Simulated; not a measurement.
# Li2N2O6, a composed functional: a self-consistent calculation at fixed positions

Program: an electronic-structure code (development build), plane waves with its own PAW datasets. The cell is a known structure type with other elements put in, at an estimated volume, with no exact symmetry. It was generated, and needn't be a real material.

## Input

Lengths are in Å, energies in eV and positions fractional. Keys for the starting density, mixing and convergence are left out.

```yaml
crystal:
  lattice:
    - [1.92171095, -4.39899416, -0.00222552]
    - [0.01773856, 2.64238904, -4.03667093]
    - [5.84325139, 0.02074564, -0.01246152]
  atoms:
    - { symbol: Li, position: [0.041797, 0.049651, 0.986722] }
    - { symbol: Li, position: [0.006505, 0.533159, 0.485635] }
    - { symbol: "N", position: [0.51713, 0.806795, 0.736232] }
    - { symbol: "N", position: [0.561611, 0.319071, 0.239459] }
    - { symbol: O, position: [0.993572, 0.782659, 0.728722] }
    - { symbol: O, position: [0.474694, 0.182872, 0.746642] }
    - { symbol: O, position: [0.977891, 0.276979, 0.774169] }
    - { symbol: O, position: [0.053219, 0.223277, 0.245051] }
    - { symbol: O, position: [0.496595, 0.759682, 0.243387] }
    - { symbol: O, position: [0.98946, 0.74925, 0.282628] }
kpoints:
  mp_grid: { grid: [5, 5, 4], shift: [0.5, 0.5, 0.5] }
magnetization:
  spin_polarized: false
scf:
  occupations: { method: methfessel_paxton, width: 0.0493 }
  lower_state_search: "off"
hamiltonian:
  pseudopotentials: { kind: paw }
  xc:
    exchange: { pbe: { weight: 1.0, kappa: 0.604, mu: 0.1666 } }
    correlation: { pbe: { weight: 1.0, beta: 0.0402 } }
basis:
  ecutwfc: 420
```

## Result

- Free energy: -4524.8722 eV per cell, -452.4872 eV per atom (its zero depends on the PAW datasets)
- Energy extrapolated to zero smearing: -4524.8719 eV per cell
- Valence electrons: 52
- k-points at the start of the run: 50
- Spin: not polarised

Electrons near each atom are the smooth valence density's integral over a sphere (radii in Å: Li 1.40, N 1.02, O 0.95). The spheres may overlap, only waves up to 11 Å⁻¹ are summed, and the values aren't ionic charges.

| Atom | Electrons |
|---|---|
| Li 1 | 5.03 |
| Li 2 | 5.09 |
| N 3 | 3.95 |
| N 4 | 3.91 |
| O 5 | 5.20 |
| O 6 | 5.24 |
| O 7 | 5.21 |
| O 8 | 5.21 |
| O 9 | 5.19 |
| O 10 | 5.24 |

Long-wave Fourier components of the smooth valence density, as its integral over the cell times exp(-iG·r), in electrons:

| h k l | d, Å | Re | Im |
|---|---|---|---|
| 0 0 1 | 5.180 | -0.79 | -0.03 |
| 1 -1 0 | 4.038 | -0.02 | -0.87 |
| 0 1 0 | 4.035 | 2.99 | 0.38 |
| 1 0 1 | 4.003 | -1.34 | -0.35 |
| 1 0 0 | 3.685 | 6.73 | -0.18 |
| 0 1 1 | 3.679 | 6.33 | 0.35 |
| 1 -1 1 | 3.654 | 5.90 | -1.74 |
| 1 -1 -1 | 2.859 | 1.51 | 5.99 |
| 0 1 -1 | 2.846 | 0.64 | -6.65 |
| 1 0 2 | 2.820 | 1.67 | 2.70 |
| 0 0 2 | 2.590 | -23.4 | 0.76 |
| 1 0 -1 | 2.505 | -0.23 | -0.40 |
| 0 1 2 | 2.493 | -1.66 | -0.84 |
| 1 -1 2 | 2.477 | -0.04 | -0.43 |

This state isn't known to be the ground state.
